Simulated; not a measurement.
# ReCaSr2O6, PBE +U: a self-consistent calculation at fixed positions

Program: an electronic-structure code (development build), plane waves with its own PAW datasets. The cell is a known structure type with other elements put in, at an estimated volume. It was generated, and needn't be a real material.

## Input

Lengths are in Å, energies in eV and positions fractional. Keys for the starting density, mixing and convergence are left out.

```yaml
crystal:
  lattice:
    - [0.0, 4.19967264, 4.19967264]
    - [4.19967264, 0.0, 4.19967264]
    - [4.19967264, 4.19967264, 0.0]
  atoms:
    - { symbol: Re, position: [0.0, 0.0, 0.0], spin: 1.0 }
    - { symbol: Ca, position: [0.5, 0.5, 0.5] }
    - { symbol: Sr, position: [0.25, 0.25, 0.25] }
    - { symbol: Sr, position: [0.75, 0.75, 0.75] }
    - { symbol: O, position: [0.771449729, 0.228550271, 0.228550271] }
    - { symbol: O, position: [0.228550271, 0.771449729, 0.771449729] }
    - { symbol: O, position: [0.228550271, 0.771449729, 0.228550271] }
    - { symbol: O, position: [0.771449729, 0.228550271, 0.771449729] }
    - { symbol: O, position: [0.228550271, 0.228550271, 0.771449729] }
    - { symbol: O, position: [0.771449729, 0.771449729, 0.228550271] }
kpoints:
  mp_grid: { grid: [4, 4, 4], shift: [0.0, 0.0, 0.0] }
magnetization:
  spin_polarized: true
scf:
  occupations: { method: fermi_dirac }
hamiltonian:
  pseudopotentials: { kind: paw }
  xc: pbe
  hubbard:
    projectors: all-electron-ortho-atomic
    sites: [{ species: Re, l: d, u_eff: 1.74 }]
basis:
  ecutwfc: 420
```

## Result

- Free energy: -23185.7486 eV per cell, -2318.5749 eV per atom (its zero depends on the PAW datasets)
- Energy extrapolated to zero smearing: -23185.6985 eV per cell
- Valence electrons: 81
- k-points at the start of the run: 8
- Spin: collinear
- Total spin moment of the cell: about 1.0 μB

Electrons near each atom are the smooth valence density's integral over a sphere (radii in Å: Re 1.40, Ca 1.40, Sr 1.40, O 0.95). The spheres may overlap, only waves up to 11 Å⁻¹ are summed, and the values aren't ionic charges. The spin moments are the program's own, from other spheres that don't overlap.

| Atom | Electrons | Spin moment, μB |
|---|---|---|
| Re 1 | 14.67 | 0.46 |
| Ca 2 | 8.79 | 0.01 |
| Sr 3 | 7.92 | 0.01 |
| Sr 4 | 7.92 | 0.01 |
| O 5 | 5.71 | 0.00 |
| O 6 | 5.71 | 0.00 |
| O 7 | 5.71 | 0.00 |
| O 8 | 5.71 | 0.00 |
| O 9 | 5.71 | 0.00 |
| O 10 | 5.71 | 0.00 |

Eigenvalues of the Hubbard occupation matrices (spin up; spin down):

- Re 1 5d: 0.44 0.44 0.62 0.62 0.62; 0.38 0.38 0.38 0.43 0.43

Long-wave Fourier components of the smooth valence density, as its integral over the cell times exp(-iG·r), in electrons:

| h k l | d, Å | Re | Im |
|---|---|---|---|
| 0 0 1 | 4.849 | 8.06 | 0.00 |
| 0 1 0 | 4.849 | 8.06 | 0.00 |
| 1 0 0 | 4.849 | 8.06 | 0.00 |
| 1 1 1 | 4.849 | 8.06 | 0.00 |
| 0 1 1 | 4.200 | 16.0 | 0.00 |
| 1 0 1 | 4.200 | 16.0 | 0.00 |
| 1 1 0 | 4.200 | 16.0 | 0.00 |
| 1 2 1 | 2.970 | 14.2 | 0.00 |
| 2 1 1 | 2.970 | 14.2 | 0.00 |
| 0 1 -1 | 2.970 | 14.2 | 0.00 |
| 1 0 -1 | 2.970 | 14.2 | 0.00 |
| 1 1 2 | 2.970 | 14.2 | 0.00 |
| 1 -1 0 | 2.970 | 14.2 | 0.00 |
| 0 1 2 | 2.533 | 0.69 | 0.00 |

This state isn't known to be the ground state.
